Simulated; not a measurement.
# Ga4Pt4, r2SCAN: a self-consistent calculation at fixed positions

Program: an electronic-structure code (development build), plane waves with its own PAW datasets. The cell is a known structure type with other elements put in, then strained and with its atoms displaced. It was generated, and needn't be a real material.

## Input

Lengths are in Å, energies in eV and positions fractional. Keys for the starting density, mixing and convergence are left out.

```yaml
crystal:
  lattice:
    - [6.106204, -0.048887, -0.036615]
    - [-0.046085, 5.910234, 0.034738]
    - [-0.0222, 0.022342, 3.75864]
  atoms:
    - { symbol: Ga, position: [0.589353, 0.174161, 0.25137] }
    - { symbol: Ga, position: [0.42211, 0.839085, 0.762381] }
    - { symbol: Ga, position: [0.080107, 0.321278, 0.751464] }
    - { symbol: Ga, position: [0.910559, 0.673475, 0.236804] }
    - { symbol: Pt, position: [0.192613, 0.99775, 0.256684] }
    - { symbol: Pt, position: [0.816601, 0.020261, 0.751729] }
    - { symbol: Pt, position: [0.713488, 0.49694, 0.742722] }
    - { symbol: Pt, position: [0.303189, 0.497023, 0.266306] }
kpoints:
  mp_grid: { grid: [3, 3, 5], shift: [0.0, 0.5, 0.0] }
magnetization:
  spin_polarized: false
scf:
  occupations: { method: fermi_dirac }
  lower_state_search: "off"
hamiltonian:
  pseudopotentials: { kind: paw }
  xc: r2scan
basis:
  ecutwfc: 500
```

## Result

- Free energy: -65313.0607 eV per cell, -8164.1326 eV per atom (its zero depends on the PAW datasets)
- Energy extrapolated to zero smearing: -65313.0148 eV per cell
- Valence electrons: 124
- k-points at the start of the run: 23
- Spin: not polarised

Electrons near each atom are the smooth valence density's integral over a sphere (radii in Å: Ga 1.40, Pt 1.40). The spheres may overlap, only waves up to 11 Å⁻¹ are summed, and the values aren't ionic charges.

| Atom | Electrons |
|---|---|
| Ga 1 | 12.20 |
| Ga 2 | 12.13 |
| Ga 3 | 12.40 |
| Ga 4 | 12.26 |
| Pt 5 | 17.08 |
| Pt 6 | 17.14 |
| Pt 7 | 17.10 |
| Pt 8 | 17.03 |

Long-wave Fourier components of the smooth valence density, as its integral over the cell times exp(-iG·r), in electrons:

| h k l | d, Å | Re | Im |
|---|---|---|---|
| 1 0 0 | 6.105 | 3.16 | 1.41 |
| 0 1 0 | 5.909 | 0.96 | -3.02 |
| 1 -1 0 | 4.280 | -0.51 | -0.40 |
| 1 1 0 | 4.213 | 2.30 | -2.12 |
| 0 0 1 | 3.758 | -0.70 | 0.07 |
| 1 0 -1 | 3.217 | 25.1 | -0.62 |
| 0 1 1 | 3.188 | 3.41 | 2.09 |
| 1 0 1 | 3.184 | -23.7 | 2.93 |
| 0 1 -1 | 3.155 | -0.81 | 0.52 |
| 2 0 0 | 3.053 | -16.5 | 2.76 |
| 0 2 0 | 2.955 | 22.7 | -1.20 |
| 1 -1 -1 | 2.848 | 25.2 | 1.92 |
| 1 1 1 | 2.805 | 26.9 | -0.51 |
| 1 1 -1 | 2.804 | -29.4 | -0.47 |

This state isn't known to be the ground state.
